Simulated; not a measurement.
# Ba3In2Br2O5, LDA: a self-consistent calculation at fixed positions

Program: an electronic-structure code (development build), plane waves with its own PAW datasets. The cell matches entry 2002540 of the Crystallography Open Database, at 1.027 times its volume per atom.

## Input

Lengths are in Å, energies in eV and positions fractional. Keys for the starting density, mixing and convergence are left out.

```yaml
crystal:
  lattice:
    - [0.0, 4.292857, 0.0]
    - [4.292857, 0.0, 0.0]
    - [2.146428, 2.146428, -13.043843]
  atoms:
    - { symbol: Ba, position: [0.5, 0.5, 0.0] }
    - { symbol: Ba, position: [0.3448, 0.3448, 0.3104] }
    - { symbol: Ba, position: [0.6552, 0.6552, 0.6896] }
    - { symbol: In, position: [0.0794, 0.0794, 0.8412] }
    - { symbol: In, position: [0.9206, 0.9206, 0.1588] }
    - { symbol: Br, position: [0.2048, 0.2048, 0.5904] }
    - { symbol: Br, position: [0.7952, 0.7952, 0.4096] }
    - { symbol: O, position: [0.5896, 0.0896, 0.8208] }
    - { symbol: O, position: [0.0896, 0.5896, 0.8208] }
    - { symbol: O, position: [0.4104, 0.9104, 0.1792] }
    - { symbol: O, position: [0.9104, 0.4104, 0.1792] }
    - { symbol: O, position: [0.0, 0.0, 0.0] }
kpoints:
  mp_grid: { grid: [4, 4, 2], shift: [0.0, 0.0, 0.0] }
magnetization:
  spin_polarized: false
scf:
  occupations: { method: methfessel_paxton, width: 0.08 }
  lower_state_search: "off"
hamiltonian:
  pseudopotentials: { kind: paw }
  xc: lda
basis:
  ecutwfc: 420
```

## Result

- Free energy: -36430.8956 eV per cell, -3035.9080 eV per atom (its zero depends on the PAW datasets)
- Energy extrapolated to zero smearing: -36430.8956 eV per cell
- Valence electrons: 100
- k-points at the start of the run: 14
- Spin: not polarised

Electrons near each atom are the smooth valence density's integral over a sphere (radii in Å: Ba 1.40, In 1.40, Br 1.40, O 0.95). The spheres may overlap, only waves up to 11 Å⁻¹ are summed, and the values aren't ionic charges.

| Atom | Electrons |
|---|---|
| Ba 1 | 7.29 |
| Ba 2 | 7.38 |
| Ba 3 | 7.38 |
| In 4 | 11.68 |
| In 5 | 11.68 |
| Br 6 | 6.10 |
| Br 7 | 6.10 |
| O 8 | 5.60 |
| O 9 | 5.60 |
| O 10 | 5.60 |
| O 11 | 5.60 |
| O 12 | 5.64 |

Long-wave Fourier components of the smooth valence density, as its integral over the cell times exp(-iG·r), in electrons:

| h k l | d, Å | Re | Im |
|---|---|---|---|
| 0 0 1 | 13.044 | 20.9 | 0.00 |
| 0 0 2 | 6.522 | -16.6 | 0.00 |
| 0 0 3 | 4.348 | -17.2 | 0.00 |
| 0 1 0 | 4.236 | 12.7 | 0.00 |
| 0 1 1 | 4.236 | 12.7 | 0.00 |
| 1 0 0 | 4.236 | 12.7 | 0.00 |
| 1 0 1 | 4.236 | 12.7 | 0.00 |
| 0 1 2 | 3.849 | 5.07 | 0.00 |
| 0 1 -1 | 3.849 | 5.07 | 0.00 |
| 1 0 2 | 3.849 | 5.07 | 0.00 |
| 1 0 -1 | 3.849 | 5.07 | 0.00 |
| 0 1 3 | 3.315 | -6.66 | 0.00 |
| 0 1 -2 | 3.315 | -6.66 | 0.00 |
| 1 0 3 | 3.315 | -6.66 | 0.00 |

This state isn't known to be the ground state.
